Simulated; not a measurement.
# GdH2, r2SCAN: a self-consistent calculation at fixed positions

Program: an electronic-structure code (development build), plane waves with its own PAW datasets. The cell matches entry 9009015 of the Crystallography Open Database, at 1.021 times its volume per atom.

## Input

Lengths are in Å, energies in eV and positions fractional. Keys for the starting density, mixing and convergence are left out.

```yaml
crystal:
  lattice:
    - [0.0, 2.669624, 2.669624]
    - [2.669624, 0.0, 2.669624]
    - [2.669624, 2.669624, 0.0]
  atoms:
    - { symbol: Gd, position: [0.0, 0.0, 0.0] }
    - { symbol: H, position: [0.25, 0.25, 0.25] }
    - { symbol: H, position: [0.75, 0.75, 0.75] }
kpoints:
  mp_grid: { grid: [6, 6, 6], shift: [0.0, 0.0, 0.0] }
magnetization:
  spin_polarized: false
scf:
  occupations: { method: fermi_dirac, width: 0.0105 }
  lower_state_search: standard
hamiltonian:
  pseudopotentials: { kind: paw }
  xc: r2scan
basis:
  ecutwfc: 500
```

## Result

- Free energy: -9372.2916 eV per cell, -3124.0972 eV per atom (its zero depends on the PAW datasets)
- Energy extrapolated to zero smearing: -9372.2902 eV per cell
- Valence electrons: 20
- k-points at the start of the run: 112 (the crystal's symmetry wasn't imposed)
- Spin: not polarised

Electrons near each atom are the smooth valence density's integral over a sphere (radii in Å: Gd 1.40, H 0.66). The spheres may overlap, only waves up to 11 Å⁻¹ are summed, and the values aren't ionic charges.

| Atom | Electrons |
|---|---|
| Gd 1 | 15.84 |
| H 2 | 0.70 |
| H 3 | 0.70 |

Long-wave Fourier components of the smooth valence density, as its integral over the cell times exp(-iG·r), in electrons:

| h k l | d, Å | Re | Im |
|---|---|---|---|
| 0 0 1 | 3.083 | 10.8 | 0.00 |
| 0 1 0 | 3.083 | 10.8 | 0.00 |
| 1 0 0 | 3.083 | 10.8 | 0.00 |
| 1 1 1 | 3.083 | 10.8 | 0.00 |
| 0 1 1 | 2.670 | 8.04 | 0.00 |
| 1 0 1 | 2.670 | 8.04 | 0.00 |
| 1 1 0 | 2.670 | 8.04 | 0.00 |
| 0 1 -1 | 1.888 | 6.97 | 0.00 |
| 1 0 -1 | 1.888 | 6.99 | 0.00 |
| 1 1 2 | 1.888 | 6.99 | 0.00 |
| 1 2 1 | 1.888 | 6.97 | 0.00 |
| 1 -1 0 | 1.888 | 6.97 | 0.00 |
| 2 1 1 | 1.888 | 6.99 | 0.00 |
| 0 1 2 | 1.610 | 4.38 | 0.00 |

This state isn't known to be the ground state.
